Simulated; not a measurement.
# Sb2Cd2Br2S4, PBEsol: a self-consistent calculation at fixed positions

Program: an electronic-structure code (development build), plane waves with its own PAW datasets. The cell matches entry 4001492 of the Crystallography Open Database, at 1.010 times its volume per atom.

## Input

Lengths are in Å, energies in eV and positions fractional. Keys for the starting density, mixing and convergence are left out.

```yaml
crystal:
  lattice:
    - [0.0, 3.94369, 0.0]
    - [6.489883, -1.971845, 0.0]
    - [0.187754, 0.0, -9.690371]
  atoms:
    - { symbol: Sb, position: [0.28673, 0.57346, 0.31185] }
    - { symbol: Sb, position: [0.71327, 0.42654, 0.68815] }
    - { symbol: Cd, position: [0.0, 0.0, 0.0] }
    - { symbol: Cd, position: [0.0, 0.0, 0.5] }
    - { symbol: Br, position: [0.36487, 0.72974, 0.92411] }
    - { symbol: Br, position: [0.63513, 0.27026, 0.07589] }
    - { symbol: S, position: [0.35424, 0.70848, 0.54971] }
    - { symbol: S, position: [0.64576, 0.29152, 0.45029] }
    - { symbol: S, position: [0.91539, 0.83078, 0.25877] }
    - { symbol: S, position: [0.08461, 0.16922, 0.74123] }
kpoints:
  mp_grid: { grid: [5, 3, 2], shift: [0.5, 0.5, 0.5] }
magnetization:
  spin_polarized: false
scf:
  occupations: { method: fermi_dirac }
  lower_state_search: "off"
hamiltonian:
  pseudopotentials: { kind: paw }
  xc: pbesol
basis:
  ecutwfc: 420
```

## Result

- Free energy: -38202.1408 eV per cell, -3820.2141 eV per atom (its zero depends on the PAW datasets)
- Energy extrapolated to zero smearing: -38202.1408 eV per cell
- Valence electrons: 108
- k-points at the start of the run: 15
- Spin: not polarised

Electrons near each atom are the smooth valence density's integral over a sphere (radii in Å: Sb 1.40, Cd 1.40, Br 1.40, S 1.32). The spheres may overlap, only waves up to 11 Å⁻¹ are summed, and the values aren't ionic charges.

| Atom | Electrons |
|---|---|
| Sb 1 | 12.91 |
| Sb 2 | 12.91 |
| Cd 3 | 18.62 |
| Cd 4 | 18.66 |
| Br 5 | 6.05 |
| Br 6 | 6.05 |
| S 7 | 5.28 |
| S 8 | 5.28 |
| S 9 | 5.27 |
| S 10 | 5.27 |

Long-wave Fourier components of the smooth valence density, as its integral over the cell times exp(-iG·r), in electrons:

| h k l | d, Å | Re | Im |
|---|---|---|---|
| 0 0 1 | 9.690 | -10.3 | 0.00 |
| 0 1 0 | 6.489 | 13.7 | 0.00 |
| 0 1 1 | 5.441 | 19.6 | 0.00 |
| 0 1 -1 | 5.344 | -1.40 | 0.00 |
| 0 0 2 | 4.845 | 21.2 | 0.00 |
| 0 1 2 | 3.919 | 28.8 | 0.00 |
| 0 1 -2 | 3.847 | 48.2 | 0.00 |
| 1 0 0 | 3.773 | 22.3 | 0.00 |
| 1 -1 0 | 3.773 | 22.3 | 0.00 |
| 1 0 1 | 3.523 | -9.47 | 0.00 |
| 1 -1 -1 | 3.523 | -9.47 | 0.00 |
| 1 0 -1 | 3.510 | 11.1 | 0.00 |
| 1 -1 1 | 3.510 | 11.1 | 0.00 |
| 0 2 0 | 3.244 | 24.9 | 0.00 |

This state isn't known to be the ground state.
